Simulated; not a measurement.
# Au2Lu, r2SCAN: a self-consistent calculation at fixed positions

Program: an electronic-structure code (development build), plane waves with its own PAW datasets. The cell is a known structure type with other elements put in, then strained and with its atoms displaced. It was generated, and needn't be a real material.

## Input

Lengths are in Å, energies in eV and positions fractional. Keys for the starting density, mixing and convergence are left out.

```yaml
crystal:
  lattice:
    - [4.704499, 0.038596, 0.065183]
    - [-2.318824, 4.078217, -0.052432]
    - [0.04261, -0.014976, 3.072145]
  atoms:
    - { symbol: Au, position: [0.342501, 0.681072, 0.452311] }
    - { symbol: Au, position: [0.645958, 0.317548, 0.523659] }
    - { symbol: Lu, position: [0.036952, 0.008541, 0.016071] }
kpoints:
  mp_grid: { grid: [5, 5, 6], shift: [0.0, 0.0, 0.0] }
magnetization:
  spin_polarized: false
scf:
  occupations: { method: fermi_dirac, width: 0.1374 }
  lower_state_search: "off"
hamiltonian:
  pseudopotentials: { kind: paw }
  xc: r2scan
basis:
  ecutwfc: 500
```

## Result

- Free energy: -41072.7636 eV per cell, -13690.9212 eV per atom (its zero depends on the PAW datasets)
- Energy extrapolated to zero smearing: -41072.7117 eV per cell
- Valence electrons: 63
- k-points at the start of the run: 76
- Spin: not polarised

Electrons near each atom are the smooth valence density's integral over a sphere (radii in Å: Au 1.40, Lu 1.40). The spheres may overlap, only waves up to 11 Å⁻¹ are summed, and the values aren't ionic charges.

| Atom | Electrons |
|---|---|
| Au 1 | 18.02 |
| Au 2 | 18.02 |
| Lu 3 | 22.88 |

Long-wave Fourier components of the smooth valence density, as its integral over the cell times exp(-iG·r), in electrons:

| h k l | d, Å | Re | Im |
|---|---|---|---|
| 1 0 0 | 4.108 | 2.54 | -5.23 |
| 0 1 0 | 4.097 | 7.79 | -1.12 |
| 1 -1 0 | 4.050 | 5.03 | -4.00 |
| 0 0 1 | 3.071 | -6.04 | -3.53 |
| 1 0 1 | 2.483 | 21.6 | -4.12 |
| 1 -1 1 | 2.482 | 27.6 | -2.76 |
| 0 1 -1 | 2.469 | 18.9 | 0.45 |
| 0 1 1 | 2.446 | 26.2 | -1.39 |
| 1 0 -1 | 2.437 | 28.8 | -2.48 |
| 1 -1 -1 | 2.414 | 20.3 | -1.37 |
| 1 1 0 | 2.379 | 31.9 | -3.39 |
| 2 -1 0 | 2.351 | 31.1 | -4.56 |
| 1 -2 0 | 2.345 | 32.2 | -1.31 |
| 2 0 0 | 2.054 | 6.66 | -6.16 |

This state isn't known to be the ground state.
